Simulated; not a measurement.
# GaMn3N, HSE06: a self-consistent calculation at fixed positions

Program: an electronic-structure code (development build), plane waves with its own PAW datasets. The cell matches entry 1009074 of the Crystallography Open Database, at 0.970 times its volume per atom.

## Input

Lengths are in Å, energies in eV and positions fractional. Keys for the starting density, mixing and convergence are left out.

```yaml
crystal:
  lattice:
    - [3.859012, 0.0, 0.0]
    - [0.0, 3.859012, 0.0]
    - [0.0, 0.0, 3.859012]
  atoms:
    - { symbol: Ga, position: [0.0, 0.0, 0.0] }
    - { symbol: Mn, position: [0.0, 0.5, 0.5] }
    - { symbol: Mn, position: [0.5, 0.0, 0.5] }
    - { symbol: Mn, position: [0.5, 0.5, 0.0] }
    - { symbol: "N", position: [0.5, 0.5, 0.5] }
kpoints:
  mp_grid: { grid: [3, 3, 3], shift: [0, 0, 0] }
magnetization:
  spin_polarized: false
scf:
  occupations: { method: fermi_dirac, width: 0.0448 }
hamiltonian:
  pseudopotentials: { kind: paw }
  xc: hse06
basis:
  ecutwfc: 420
```

## Result

The hybrid ran on the mesh above. Its free energy and density were then corrected to a 5×5×5 mesh, by adding the change that a PBE run showed between the two meshes.

- Free energy: -15856.2744 eV per cell, -3171.2549 eV per atom (its zero depends on the PAW datasets)
- Valence electrons: 63
- k-points at the start of the run: 4
- Spin: not polarised

Electrons near each atom are the smooth valence density's integral over a sphere (radii in Å: Ga 1.40, Mn 1.40, N 1.02). The spheres may overlap, only waves up to 11 Å⁻¹ are summed, and the values aren't ionic charges.

| Atom | Electrons |
|---|---|
| Ga 1 | 12.19 |
| Mn 2 | 15.13 |
| Mn 3 | 15.13 |
| Mn 4 | 15.13 |
| N 5 | 5.24 |

Long-wave Fourier components of the smooth valence density, as its integral over the cell times exp(-iG·r), in electrons:

| h k l | d, Å | Re | Im |
|---|---|---|---|
| 0 0 1 | 3.859 | -5.45 | 0.00 |
| 0 1 0 | 3.859 | -5.45 | 0.00 |
| 1 0 0 | 3.859 | -5.45 | 0.00 |
| 0 1 1 | 2.729 | 1.80 | 0.00 |
| 0 1 -1 | 2.729 | 1.80 | 0.00 |
| 1 0 1 | 2.729 | 1.80 | 0.00 |
| 1 0 -1 | 2.729 | 1.80 | 0.00 |
| 1 1 0 | 2.729 | 1.80 | 0.00 |
| 1 -1 0 | 2.729 | 1.80 | 0.00 |
| 1 1 1 | 2.228 | 29.9 | 0.00 |
| 1 1 -1 | 2.228 | 29.9 | 0.00 |
| 1 -1 1 | 2.228 | 29.9 | 0.00 |
| 1 -1 -1 | 2.228 | 29.9 | 0.00 |
| 0 0 2 | 1.929 | 30.2 | 0.00 |

This state isn't known to be the ground state.
